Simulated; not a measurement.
# N2PCH4, r2SCAN: a self-consistent calculation at fixed positions

Program: an electronic-structure code (development build), plane waves with its own PAW datasets. The system is an isolated atom, molecule or cluster in a periodic box.

## Input

Lengths are in Å, energies in eV and positions fractional. Keys for the starting density, mixing and convergence are left out.

```yaml
crystal:
  lattice:
    - [11.552932, 0.0, 0.0]
    - [0.0, 10.41359, 0.0]
    - [0.0, 0.0, 12.643139]
  atoms:
    - { symbol: "N", position: [0.426002201, 0.64056579, 0.619150832] }
    - { symbol: P, position: [0.460640857, 0.523776669, 0.519483943] }
    - { symbol: "N", position: [0.569652364, 0.544853928, 0.443217103] }
    - { symbol: C, position: [0.594381013, 0.444243823, 0.364736133], spin: 1.0 }
    - { symbol: H, position: [0.468190483, 0.611213686, 0.682486835] }
    - { symbol: H, position: [0.338798196, 0.63277842, 0.632126726] }
    - { symbol: H, position: [0.619496444, 0.35943421, 0.402635486] }
    - { symbol: H, position: [0.661201804, 0.484948682, 0.317513165] }
kpoints:
  mp_grid: { grid: [1, 1, 1], shift: [0.0, 0.0, 0.0] }
magnetization:
  spin_polarized: true
scf:
  occupations: { method: gaussian, width: 0.0262 }
hamiltonian:
  pseudopotentials: { kind: paw }
  xc: r2scan
basis:
  ecutwfc: 500
```

## Result

- Free energy: -1841.5673 eV per cell, -230.1959 eV per atom (its zero depends on the PAW datasets)
- Energy extrapolated to zero smearing: -1841.5673 eV per cell
- Valence electrons: 23
- k-points at the start of the run: 1
- Spin: collinear
- Total spin moment of the cell: about 1.0 μB

Electrons near each atom are the smooth valence density's integral over a sphere (radii in Å: N 1.02, P 1.39, C 1.06, H 0.66). The spheres may overlap, only waves up to 11 Å⁻¹ are summed, and the values aren't ionic charges. The spin moments are the program's own, from other spheres that don't overlap.

| Atom | Electrons | Spin moment, μB |
|---|---|---|
| N 1 | 5.37 | 0.01 |
| P 2 | 5.46 | 0.04 |
| N 3 | 5.14 | -0.02 |
| C 4 | 4.35 | 0.14 |
| H 5 | 1.02 | 0.00 |
| H 6 | 0.94 | 0.00 |
| H 7 | 0.93 | 0.00 |
| H 8 | 0.91 | 0.01 |

Long-wave Fourier components of the smooth valence density, as its integral over the cell times exp(-iG·r), in electrons:

| h k l | d, Å | Re | Im |
|---|---|---|---|
| 0 0 1 | 12.643 | -17.7 | -0.68 |
| 1 0 0 | 11.553 | -19.2 | 1.39 |
| 0 1 0 | 10.414 | -18.6 | 4.99 |
| 1 0 1 | 8.529 | 20.6 | -0.76 |
| 1 0 -1 | 8.529 | 9.34 | -1.05 |
| 0 1 1 | 8.038 | 9.99 | -2.01 |
| 0 1 -1 | 8.038 | 19.1 | -5.73 |
| 1 1 0 | 7.735 | 18.6 | -6.48 |
| 1 -1 0 | 7.735 | 12.5 | 2.42 |
| 1 1 1 | 6.598 | -15.0 | 4.55 |
| 1 1 -1 | 6.598 | -13.5 | 5.00 |
| 1 -1 1 | 6.598 | -18.4 | -4.25 |
| 1 -1 -1 | 6.598 | -2.23 | 0.03 |
| 0 0 2 | 6.322 | 6.35 | 0.98 |

This state isn't known to be the ground state.
